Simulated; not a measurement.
# Co2TlNb, a composed functional +U: a self-consistent calculation at fixed positions

Program: an electronic-structure code (development build), plane waves with its own PAW datasets. The cell is a known structure type with other elements put in, then strained and with its atoms displaced. It was generated, and needn't be a real material.

## Input

Lengths are in Å, energies in eV and positions fractional. Keys for the starting density, mixing and convergence are left out.

```yaml
crystal:
  lattice:
    - [-0.003222, 3.115426, 3.092739]
    - [3.122402, -0.001772, 3.091289]
    - [3.123986, 3.115561, -0.003356]
  atoms:
    - { symbol: Co, position: [0.253876, 0.248231, 0.246006] }
    - { symbol: Co, position: [0.757426, 0.74576, 0.750346] }
    - { symbol: Tl, position: [0.991373, 0.003578, 0.99357] }
    - { symbol: Nb, position: [0.486032, 0.512552, 0.51365] }
kpoints:
  mp_grid: { grid: [5, 5, 5], shift: [0.5, 0.5, 0.5] }
magnetization:
  spin_polarized: false
scf:
  occupations: { method: fermi_dirac }
  lower_state_search: "off"
hamiltonian:
  pseudopotentials: { kind: paw }
  xc: { exchange: rpbe, correlation: lyp }
  hubbard:
    projectors: all-electron-ortho-atomic
    sites:
      - { species: Co, l: d, u_eff: 1.66 }
      - { species: Nb, l: d, u_eff: 0.71 }
basis:
  ecutwfc: 420
```

## Result

- Free energy: -26259.2053 eV per cell, -6564.8013 eV per atom (its zero depends on the PAW datasets)
- Energy extrapolated to zero smearing: -26259.1180 eV per cell
- Valence electrons: 60
- k-points at the start of the run: 63
- Spin: not polarised

Electrons near each atom are the smooth valence density's integral over a sphere (radii in Å: Co 1.39, Tl 1.40, Nb 1.40). The spheres may overlap, only waves up to 11 Å⁻¹ are summed, and the values aren't ionic charges.

| Atom | Electrons |
|---|---|
| Co 1 | 16.87 |
| Co 2 | 16.87 |
| Tl 3 | 11.56 |
| Nb 4 | 11.23 |

Eigenvalues of the Hubbard occupation matrices (for one spin):

- Co 1 3d: 0.77 0.78 0.82 0.82 0.83
- Co 2 3d: 0.77 0.78 0.82 0.83 0.83
- Nb 4 4d: 0.30 0.31 0.52 0.52 0.52

Long-wave Fourier components of the smooth valence density, as its integral over the cell times exp(-iG·r), in electrons:

| h k l | d, Å | Re | Im |
|---|---|---|---|
| 0 0 1 | 3.595 | 0.55 | 1.03 |
| 1 0 0 | 3.595 | 0.47 | -0.28 |
| 0 1 0 | 3.592 | -0.04 | 0.45 |
| 1 1 1 | 3.590 | -0.32 | 1.22 |
| 0 1 1 | 3.125 | -11.7 | -1.85 |
| 1 0 1 | 3.116 | -11.6 | 1.32 |
| 1 1 0 | 3.094 | -11.7 | 0.72 |
| 1 -1 0 | 2.207 | 29.6 | -0.06 |
| 1 1 2 | 2.206 | 29.6 | -0.07 |
| 1 0 -1 | 2.200 | 29.6 | -0.17 |
| 1 2 1 | 2.197 | 29.5 | -0.17 |
| 0 1 -1 | 2.196 | 29.6 | -0.10 |
| 2 1 1 | 2.195 | 29.5 | -0.24 |
| 1 -1 -1 | 1.883 | 0.11 | -0.70 |

This state isn't known to be the ground state.
